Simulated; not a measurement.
# LiSi3Au, a composed functional: a self-consistent calculation at fixed positions

Program: an electronic-structure code (development build), plane waves with its own PAW datasets. The cell is a known structure type with other elements put in, at an estimated volume. It was generated, and needn't be a real material.

## Input

Lengths are in Å, energies in eV and positions fractional. Keys for the starting density, mixing and convergence are left out.

```yaml
crystal:
  lattice:
    - [0.0, 4.176844, 0.0]
    - [4.176844, 0.0, 0.0]
    - [2.088422, 2.088422, -5.309763]
  atoms:
    - { symbol: Li, position: [0.626, 0.626, 0.748] }
    - { symbol: Si, position: [0.752, 0.252, 0.496] }
    - { symbol: Si, position: [0.252, 0.752, 0.496] }
    - { symbol: Au, position: [0.0, 0.0, 0.0] }
    - { symbol: Si, position: [0.391, 0.391, 0.218] }
kpoints:
  mp_grid: { grid: [3, 3, 2], shift: [0, 0, 0] }
magnetization:
  spin_polarized: false
scf:
  occupations: { method: cold, width: 0.2418 }
hamiltonian:
  pseudopotentials: { kind: paw }
  xc:
    exchange: pbe
    correlation: pbe
    exx: { coeff: 0.417, omega: 0.129 }
basis:
  ecutwfc: 420
```

## Result

The hybrid ran on the mesh above. Its free energy and density were then corrected to a 5×5×4 mesh, by adding the change that a PBE run showed between the two meshes.

- Free energy: -15265.8437 eV per cell, -3053.1687 eV per atom (its zero depends on the PAW datasets)
- Valence electrons: 34
- k-points at the start of the run: 8
- Spin: not polarised

Electrons near each atom are the smooth valence density's integral over a sphere (radii in Å: Li 1.40, Si 1.40, Au 1.40). The spheres may overlap, only waves up to 11 Å⁻¹ are summed, and the values aren't ionic charges.

| Atom | Electrons |
|---|---|
| Li 1 | 3.11 |
| Si 2 | 3.05 |
| Si 3 | 3.05 |
| Au 4 | 17.65 |
| Si 5 | 3.20 |

Long-wave Fourier components of the smooth valence density, as its integral over the cell times exp(-iG·r), in electrons:

| h k l | d, Å | Re | Im |
|---|---|---|---|
| 0 0 1 | 5.310 | 11.5 | -0.21 |
| 0 1 0 | 3.887 | 11.2 | 0.37 |
| 0 1 1 | 3.887 | 11.2 | -0.37 |
| 1 0 0 | 3.887 | 11.2 | 0.37 |
| 1 0 1 | 3.887 | 11.2 | -0.37 |
| 1 1 1 | 2.954 | 12.5 | 0.00 |
| 1 -1 0 | 2.954 | 12.5 | 0.00 |
| 0 1 2 | 2.700 | 12.3 | -0.61 |
| 0 1 -1 | 2.700 | 12.3 | 0.61 |
| 1 0 2 | 2.700 | 12.3 | -0.61 |
| 1 0 -1 | 2.700 | 12.3 | 0.61 |
| 0 0 2 | 2.655 | 9.38 | -0.23 |
| 1 1 0 | 2.581 | 11.3 | -1.17 |
| 1 1 2 | 2.581 | 11.3 | 1.18 |

This state isn't known to be the ground state.
